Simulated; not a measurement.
# La4Sn2Zn10, PBE: a self-consistent calculation at fixed positions

Program: an electronic-structure code (development build), plane waves with its own PAW datasets. The cell matches entry 4335662 of the Crystallography Open Database, at 0.982 times its volume per atom.

## Input

Lengths are in Å, energies in eV and positions fractional. Keys for the starting density, mixing and convergence are left out.

```yaml
crystal:
  lattice:
    - [4.523067, 0.0, 0.0]
    - [2.261534, -8.325453, 0.0]
    - [0.0, 0.0, -9.078536]
  atoms:
    - { symbol: La, position: [0.79365, 0.4127, 0.75] }
    - { symbol: La, position: [0.20635, 0.5873, 0.25] }
    - { symbol: La, position: [0.0, 0.0, 0.0] }
    - { symbol: La, position: [0.0, 0.0, 0.5] }
    - { symbol: Sn, position: [0.44323, 0.11354, 0.75] }
    - { symbol: Sn, position: [0.55677, 0.88646, 0.25] }
    - { symbol: Zn, position: [0.18519, 0.62962, 0.89132] }
    - { symbol: Zn, position: [0.81481, 0.37038, 0.39132] }
    - { symbol: Zn, position: [0.81481, 0.37038, 0.10868] }
    - { symbol: Zn, position: [0.18519, 0.62962, 0.60868] }
    - { symbol: Zn, position: [0.3441, 0.3118, 0.98482] }
    - { symbol: Zn, position: [0.6559, 0.6882, 0.48482] }
    - { symbol: Zn, position: [0.6559, 0.6882, 0.01518] }
    - { symbol: Zn, position: [0.3441, 0.3118, 0.51518] }
    - { symbol: Zn, position: [0.60207, 0.79586, 0.75] }
    - { symbol: Zn, position: [0.39793, 0.20414, 0.25] }
kpoints:
  mp_grid: { grid: [4, 2, 2], shift: [0.5, 0.0, 0.0] }
magnetization:
  spin_polarized: false
scf:
  occupations: { method: methfessel_paxton, width: 0.0186 }
  lower_state_search: "off"
hamiltonian:
  pseudopotentials: { kind: paw }
  xc: pbe
basis:
  ecutwfc: 420
```

## Result

- Free energy: -70246.4432 eV per cell, -4390.4027 eV per atom (its zero depends on the PAW datasets)
- Energy extrapolated to zero smearing: -70246.4427 eV per cell
- Valence electrons: 192
- k-points at the start of the run: 8
- Spin: not polarised

Electrons near each atom are the smooth valence density's integral over a sphere (radii in Å: La 1.40, Sn 1.40, Zn 1.40). The spheres may overlap, only waves up to 11 Å⁻¹ are summed, and the values aren't ionic charges.

| Atom | Electrons |
|---|---|
| La 1 | 8.27 |
| La 2 | 8.27 |
| La 3 | 8.15 |
| La 4 | 8.15 |
| Sn 5 | 12.45 |
| Sn 6 | 12.45 |
| Zn 7 | 11.36 |
| Zn 8 | 11.36 |
| Zn 9 | 11.36 |
| Zn 10 | 11.36 |
| Zn 11 | 11.38 |
| Zn 12 | 11.38 |
| Zn 13 | 11.38 |
| Zn 14 | 11.38 |
| Zn 15 | 11.26 |
| Zn 16 | 11.26 |

Long-wave Fourier components of the smooth valence density, as its integral over the cell times exp(-iG·r), in electrons:

| h k l | d, Å | Re | Im |
|---|---|---|---|
| 0 1 0 | 8.325 | -19.7 | 0.00 |
| 0 1 1 | 6.136 | -12.4 | 0.00 |
| 0 1 -1 | 6.136 | 12.4 | 0.00 |
| 0 0 2 | 4.539 | 5.98 | 0.00 |
| 1 0 0 | 4.365 | -25.7 | 0.00 |
| 1 1 0 | 4.365 | -25.7 | 0.00 |
| 0 2 0 | 4.163 | -25.7 | 0.00 |
| 0 1 2 | 3.985 | -18.5 | 0.00 |
| 0 1 -2 | 3.985 | -18.5 | 0.00 |
| 1 0 1 | 3.934 | 9.57 | 0.00 |
| 1 0 -1 | 3.934 | -9.57 | 0.00 |
| 1 1 1 | 3.934 | -9.57 | 0.00 |
| 1 1 -1 | 3.934 | 9.57 | 0.00 |
| 0 2 1 | 3.784 | 20.5 | 0.00 |

This state isn't known to be the ground state.
